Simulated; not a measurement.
# RuYbIn2Nd, LDA with spin-orbit coupling: a self-consistent calculation at fixed positions

Program: an electronic-structure code (development build), plane waves with its own PAW datasets. The cell is a crystal's, with a point defect. It was generated, and needn't be a real material.

## Input

Lengths are in Å, energies in eV and positions fractional. Keys for the starting density, mixing and convergence are left out.

```yaml
crystal:
  lattice:
    - [0.023751, 4.528818, -0.082635]
    - [4.498033, 0.023751, -0.029467]
    - [2.297201, 2.378107, -5.75345]
  atoms:
    - { symbol: Ru, position: [0.722197, 0.259286, 0.495832], spin: 2, spin_axis: [0.34618, 0.35837, -0.86702] }
    - { symbol: Yb, position: [0.259616, 0.730149, 0.506216], spin: 1, spin_axis: [0.34618, 0.35837, -0.86702] }
    - { symbol: In, position: [0.393339, 0.381501, 0.196208] }
    - { symbol: In, position: [0.649773, 0.643755, 0.722729] }
    - { symbol: Nd, position: [0.993478, 0.999851, 0.00532], spin: 3, spin_axis: [0.34618, 0.35837, -0.86702] }
kpoints:
  mp_grid: { grid: [4, 4, 3], shift: [0.5, 0.5, 0.0] }
magnetization:
  noncollinear: true
  spin_orbit: true
scf:
  occupations: { method: fermi_dirac }
hamiltonian:
  pseudopotentials: { kind: paw_fr }
  xc: lda
basis:
  ecutwfc: 420
```

## Result

- Free energy: -37404.0060 eV per cell, -7480.8012 eV per atom (its zero depends on the PAW datasets)
- Energy extrapolated to zero smearing: -37403.7238 eV per cell
- Valence electrons: 80
- k-points at the start of the run: 48
- Spin: spinor wavefunctions
- Total spin moment of the cell: about (0.5, 1.2, 3.3) μB

Electrons near each atom are the smooth valence density's integral over a sphere (radii in Å: Ru 1.40, Yb 1.40, In 1.40, Nd 1.40). The spheres may overlap, only waves up to 11 Å⁻¹ are summed, and the values aren't ionic charges. The spin moments are the program's own, under a smooth weight round each atom that overlaps its neighbours', so an atom can show some of a neighbour's spin and they needn't add up to the total.

| Atom | Electrons | Spin moment (x, y, z), μB |
|---|---|---|
| Ru 1 | 15.06 | -0.01, -0.01, -0.04 |
| Yb 2 | 22.35 | 0.00, 0.01, 0.02 |
| In 3 | 11.74 | 0.00, 0.01, 0.01 |
| In 4 | 11.97 | 0.00, 0.00, 0.01 |
| Nd 5 | 11.49 | 0.41, 0.99, 2.85 |

Long-wave Fourier components of the smooth valence density, as its integral over the cell times exp(-iG·r), in electrons:

| h k l | d, Å | Re | Im |
|---|---|---|---|
| 0 0 1 | 5.694 | -22.3 | 0.54 |
| 1 0 1 | 4.259 | -1.32 | 5.44 |
| 0 1 1 | 4.201 | -3.73 | -9.90 |
| 0 1 0 | 4.165 | -6.98 | 7.90 |
| 1 0 0 | 4.155 | -7.39 | -4.96 |
| 1 1 1 | 3.207 | -4.26 | -1.21 |
| 1 -1 0 | 3.174 | -3.71 | 0.12 |
| 1 0 2 | 2.962 | 9.88 | -3.93 |
| 0 1 2 | 2.919 | 12.8 | 9.71 |
| 0 1 -1 | 2.883 | 18.9 | -9.60 |
| 1 0 -1 | 2.858 | 16.7 | 3.65 |
| 0 0 2 | 2.847 | 18.7 | -8.17 |
| 1 1 2 | 2.836 | 34.0 | 2.11 |
| 1 -1 1 | 2.792 | 30.8 | -0.94 |

This state isn't known to be the ground state. An open f shell has many self-consistent states, and a run often ends in a higher one.
